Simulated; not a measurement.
# Hg2Ce, PBE with spin-orbit coupling: a self-consistent calculation at fixed positions

Program: an electronic-structure code (development build), plane waves with its own PAW datasets. The cell is a known structure type with other elements put in, at an estimated volume. It was generated, and needn't be a real material.

## Input

Lengths are in Å, energies in eV and positions fractional. Keys for the starting density, mixing and convergence are left out.

```yaml
crystal:
  lattice:
    - [4.92056967, 0.0, 0.0]
    - [-2.46028483, 4.26134283, 0.0]
    - [0.0, 0.0, 3.62098406]
  atoms:
    - { symbol: Hg, position: [0.3333, 0.6667, 0.45] }
    - { symbol: Hg, position: [0.6667, 0.3333, 0.55] }
    - { symbol: Ce, position: [0.0, 0.0, 0.0], spin: 1, spin_axis: [-0.04593, -0.25868, -0.96487] }
kpoints:
  mp_grid: { grid: [4, 4, 5], shift: [0.0, 0.0, 0.5] }
magnetization:
  noncollinear: true
  spin_orbit: true
scf:
  occupations: { method: fermi_dirac, width: 0.0185 }
hamiltonian:
  pseudopotentials: { kind: paw_fr }
  xc: pbe
basis:
  ecutwfc: 420
```

## Result

- Free energy: -34290.8814 eV per cell, -11430.2938 eV per atom (its zero depends on the PAW datasets)
- Energy extrapolated to zero smearing: -34290.8780 eV per cell
- Valence electrons: 52
- k-points at the start of the run: 42
- Spin: spinor wavefunctions
- Total spin moment of the cell: about (0.0, 0.7, -0.6) μB

Electrons near each atom are the smooth valence density's integral over a sphere (radii in Å: Hg 1.40, Ce 1.40). The spheres may overlap, only waves up to 11 Å⁻¹ are summed, and the values aren't ionic charges. The spin moments are the program's own, under a smooth weight round each atom that overlaps its neighbours', so an atom can show some of a neighbour's spin and they needn't add up to the total.

| Atom | Electrons | Spin moment (x, y, z), μB |
|---|---|---|
| Hg 1 | 18.69 | 0.00, 0.01, -0.01 |
| Hg 2 | 18.69 | 0.00, 0.01, -0.01 |
| Ce 3 | 9.29 | 0.01, 0.52, -0.43 |

Long-wave Fourier components of the smooth valence density, as its integral over the cell times exp(-iG·r), in electrons:

| h k l | d, Å | Re | Im |
|---|---|---|---|
| 0 1 0 | 4.261 | -8.49 | 0.00 |
| 1 0 0 | 4.261 | -8.48 | 0.00 |
| 1 -1 0 | 4.261 | -8.50 | 0.00 |
| 0 0 1 | 3.621 | -21.2 | 0.00 |
| 0 1 1 | 2.759 | 21.1 | 0.00 |
| 0 1 -1 | 2.759 | 8.67 | 0.00 |
| 1 0 1 | 2.759 | 8.67 | 0.00 |
| 1 0 -1 | 2.759 | 21.1 | 0.00 |
| 1 -1 1 | 2.759 | 21.1 | 0.00 |
| 1 -1 -1 | 2.759 | 8.69 | 0.00 |
| 1 1 0 | 2.460 | 23.5 | 0.00 |
| 1 -2 0 | 2.460 | 23.5 | 0.00 |
| 2 -1 0 | 2.460 | 23.5 | 0.00 |
| 0 2 0 | 2.131 | -6.46 | 0.00 |

A later search on this cell and these settings reached a state 6.5 meV per atom lower, so the state above isn't the ground state. An open f shell has many self-consistent states, and a run often ends in a higher one.
